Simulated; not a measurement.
# FeO3Ba, PBE: a self-consistent calculation at fixed positions

Program: an electronic-structure code (development build), plane waves with its own PAW datasets. The cell matches entry 4124844 of the Crystallography Open Database, at 1.009 times its volume per atom.

## Input

Lengths are in Å, energies in eV and positions fractional. Keys for the starting density, mixing and convergence are left out.

```yaml
crystal:
  lattice:
    - [4.031606, 0.0, 0.0]
    - [0.0, 4.031606, 0.0]
    - [0.0, 0.0, 4.031606]
  atoms:
    - { symbol: Fe, position: [0.5, 0.5, 0.5] }
    - { symbol: O, position: [0.5, 0.5, 0.0] }
    - { symbol: O, position: [0.0, 0.5, 0.5] }
    - { symbol: O, position: [0.5, 0.0, 0.5] }
    - { symbol: Ba, position: [0.0, 0.0, 0.0] }
kpoints:
  mp_grid: { grid: [5, 5, 5], shift: [0.0, 0.0, 0.0] }
magnetization:
  spin_polarized: false
scf:
  occupations: { method: fermi_dirac }
  lower_state_search: "off"
hamiltonian:
  pseudopotentials: { kind: paw }
  xc: pbe
basis:
  ecutwfc: 420
```

## Result

- Free energy: -12133.3115 eV per cell, -2426.6623 eV per atom (its zero depends on the PAW datasets)
- Energy extrapolated to zero smearing: -12133.1715 eV per cell
- Valence electrons: 44
- k-points at the start of the run: 10
- Spin: not polarised

Electrons near each atom are the smooth valence density's integral over a sphere (radii in Å: Fe 1.40, O 0.95, Ba 1.40). The spheres may overlap, only waves up to 11 Å⁻¹ are summed, and the values aren't ionic charges.

| Atom | Electrons |
|---|---|
| Fe 1 | 15.96 |
| O 2 | 5.57 |
| O 3 | 5.57 |
| O 4 | 5.57 |
| Ba 5 | 7.39 |

Long-wave Fourier components of the smooth valence density, as its integral over the cell times exp(-iG·r), in electrons:

| h k l | d, Å | Re | Im |
|---|---|---|---|
| 0 0 1 | 4.032 | -12.7 | 0.00 |
| 0 1 0 | 4.032 | -12.7 | 0.00 |
| 1 0 0 | 4.032 | -12.7 | 0.00 |
| 0 1 1 | 2.851 | 9.69 | 0.00 |
| 0 1 -1 | 2.851 | 9.69 | 0.00 |
| 1 0 1 | 2.851 | 9.69 | 0.00 |
| 1 0 -1 | 2.851 | 9.69 | 0.00 |
| 1 1 0 | 2.851 | 9.69 | 0.00 |
| 1 -1 0 | 2.851 | 9.69 | 0.00 |
| 1 1 1 | 2.328 | 3.12 | 0.00 |
| 1 1 -1 | 2.328 | 3.12 | 0.00 |
| 1 -1 1 | 2.328 | 3.12 | 0.00 |
| 1 -1 -1 | 2.328 | 3.12 | 0.00 |
| 0 0 2 | 2.016 | 18.4 | 0.00 |

This state isn't known to be the ground state.
